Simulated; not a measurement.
# O6Si2Cu2, r2SCAN0: a self-consistent calculation at fixed positions

Program: an electronic-structure code (development build), plane waves with its own PAW datasets. The cell is a known structure type with other elements put in, at an estimated volume. It was generated, and needn't be a real material.

## Input

Lengths are in Å, energies in eV and positions fractional. Keys for the starting density, mixing and convergence are left out.

```yaml
crystal:
  lattice:
    - [4.749151, 0.0, 0.0]
    - [0.0, 8.409954, 0.0]
    - [0.0, 0.0, 2.898961]
  atoms:
    - { symbol: O, position: [0.807, 0.153, 0.5] }
    - { symbol: O, position: [0.193, 0.653, 0.5] }
    - { symbol: O, position: [0.302, 0.0, 0.0] }
    - { symbol: O, position: [0.698, 0.5, 0.0] }
    - { symbol: Si, position: [0.08, 0.0, 0.5] }
    - { symbol: Si, position: [0.92, 0.5, 0.5] }
    - { symbol: Cu, position: [0.5, 0.25, 0.0] }
    - { symbol: Cu, position: [0.5, 0.75, 0.0] }
    - { symbol: O, position: [0.807, 0.847, 0.5] }
    - { symbol: O, position: [0.193, 0.347, 0.5] }
kpoints:
  mp_grid: { grid: [2, 1, 4], shift: [0, 0, 0] }
magnetization:
  spin_polarized: false
scf:
  occupations: { method: fermi_dirac }
hamiltonian:
  pseudopotentials: { kind: paw }
  xc: r2scan0
basis:
  ecutwfc: 500
```

## Result

The hybrid ran on the mesh above. Its free energy and density were then corrected to a 4×2×6 mesh, by adding the change that an r2SCAN run showed between the two meshes.

- Free energy: -17939.7777 eV per cell, -1793.9778 eV per atom (its zero depends on the PAW datasets)
- Valence electrons: 82
- k-points at the start of the run: 6
- Spin: not polarised

Electrons near each atom are the smooth valence density's integral over a sphere (radii in Å: O 0.95, Si 1.40, Cu 1.40). The spheres may overlap, only waves up to 11 Å⁻¹ are summed, and the values aren't ionic charges.

| Atom | Electrons |
|---|---|
| O 1 | 5.61 |
| O 2 | 5.61 |
| O 3 | 5.79 |
| O 4 | 5.79 |
| Si 5 | 4.67 |
| Si 6 | 4.67 |
| Cu 7 | 18.19 |
| Cu 8 | 18.19 |
| O 9 | 5.61 |
| O 10 | 5.61 |

Long-wave Fourier components of the smooth valence density, as its integral over the cell times exp(-iG·r), in electrons:

| h k l | d, Å | Re | Im |
|---|---|---|---|
| 1 0 0 | 4.749 | -25.7 | 0.00 |
| 0 2 0 | 4.205 | -26.0 | 0.00 |
| 1 2 0 | 3.148 | 26.1 | 0.00 |
| 1 -2 0 | 3.148 | 26.1 | 0.00 |
| 0 0 1 | 2.899 | 18.7 | 0.00 |
| 1 0 1 | 2.474 | -35.2 | 0.00 |
| 1 0 -1 | 2.474 | -35.2 | 0.00 |
| 1 3 0 | 2.414 | 0.00 | -21.1 |
| 1 -3 0 | 2.414 | 0.00 | -21.1 |
| 0 2 1 | 2.387 | -14.1 | 0.00 |
| 0 2 -1 | 2.387 | -14.1 | 0.00 |
| 2 0 0 | 2.375 | 9.32 | 0.00 |
| 1 1 1 | 2.374 | 0.00 | -14.8 |
| 1 1 -1 | 2.374 | 0.00 | -14.8 |

This state isn't known to be the ground state.
